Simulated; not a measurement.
# Au3Pr3In3, PBE: a self-consistent calculation at fixed positions

Program: an electronic-structure code (development build), plane waves with its own PAW datasets. The cell is strained, with displaced atoms. It was generated, and needn't be a real material.

## Input

Lengths are in Å, energies in eV and positions fractional. Keys for the starting density, mixing and convergence are left out.

```yaml
crystal:
  lattice:
    - [7.800438, 0.000195, -0.019147]
    - [-3.90005, 6.77222, 0.013929]
    - [-0.010431, 0.00274, 4.271574]
  atoms:
    - { symbol: Au, position: [0.341062, 0.650296, 0.959197] }
    - { symbol: Au, position: [0.632096, 0.313181, 0.025952] }
    - { symbol: Au, position: [0.045541, 0.037643, 0.456501] }
    - { symbol: Pr, position: [0.609729, 0.018299, 0.549923] }
    - { symbol: Pr, position: [0.434725, 0.448016, 0.462228] }
    - { symbol: Pr, position: [0.997868, 0.577565, 0.46317] }
    - { symbol: In, position: [0.213256, 0.017121, 0.936992] }
    - { symbol: In, position: [0.69254, 0.735034, 0.953907] }
    - { symbol: In, position: [0.00646, 0.266032, 0.002073] }
kpoints:
  mp_grid: { grid: [3, 3, 4], shift: [0.0, 0.5, 0.5] }
magnetization:
  spin_polarized: false
scf:
  occupations: { method: fermi_dirac }
  lower_state_search: "off"
hamiltonian:
  pseudopotentials: { kind: paw }
  xc: pbe
basis:
  ecutwfc: 420
```

## Result

- Free energy: -77047.5262 eV per cell, -8560.8362 eV per atom (its zero depends on the PAW datasets)
- Energy extrapolated to zero smearing: -77046.8002 eV per cell
- Valence electrons: 135
- k-points at the start of the run: 18
- Spin: not polarised

Electrons near each atom are the smooth valence density's integral over a sphere (radii in Å: Au 1.40, Pr 1.40, In 1.40). The spheres may overlap, only waves up to 11 Å⁻¹ are summed, and the values aren't ionic charges.

| Atom | Electrons |
|---|---|
| Au 1 | 18.02 |
| Au 2 | 17.89 |
| Au 3 | 18.00 |
| Pr 4 | 10.39 |
| Pr 5 | 10.50 |
| Pr 6 | 10.36 |
| In 7 | 11.63 |
| In 8 | 11.66 |
| In 9 | 11.57 |

Long-wave Fourier components of the smooth valence density, as its integral over the cell times exp(-iG·r), in electrons:

| h k l | d, Å | Re | Im |
|---|---|---|---|
| 0 1 0 | 6.772 | 0.18 | -6.83 |
| 1 0 0 | 6.760 | -1.78 | -4.81 |
| 1 -1 0 | 6.759 | 10.2 | 4.81 |
| 0 0 1 | 4.271 | 18.7 | 2.44 |
| 1 1 0 | 3.908 | 24.9 | -9.79 |
| 1 -2 0 | 3.907 | 28.2 | -8.84 |
| 2 -1 0 | 3.900 | 16.3 | -6.02 |
| 1 -1 -1 | 3.619 | -3.80 | 5.60 |
| 1 0 -1 | 3.617 | -18.7 | 6.43 |
| 0 1 1 | 3.615 | -20.7 | 3.47 |
| 0 1 -1 | 3.611 | -5.76 | -3.75 |
| 1 0 1 | 3.605 | -13.9 | -5.33 |
| 1 -1 1 | 3.603 | -12.9 | 0.59 |
| 0 2 0 | 3.386 | 5.32 | -13.5 |

This state isn't known to be the ground state.
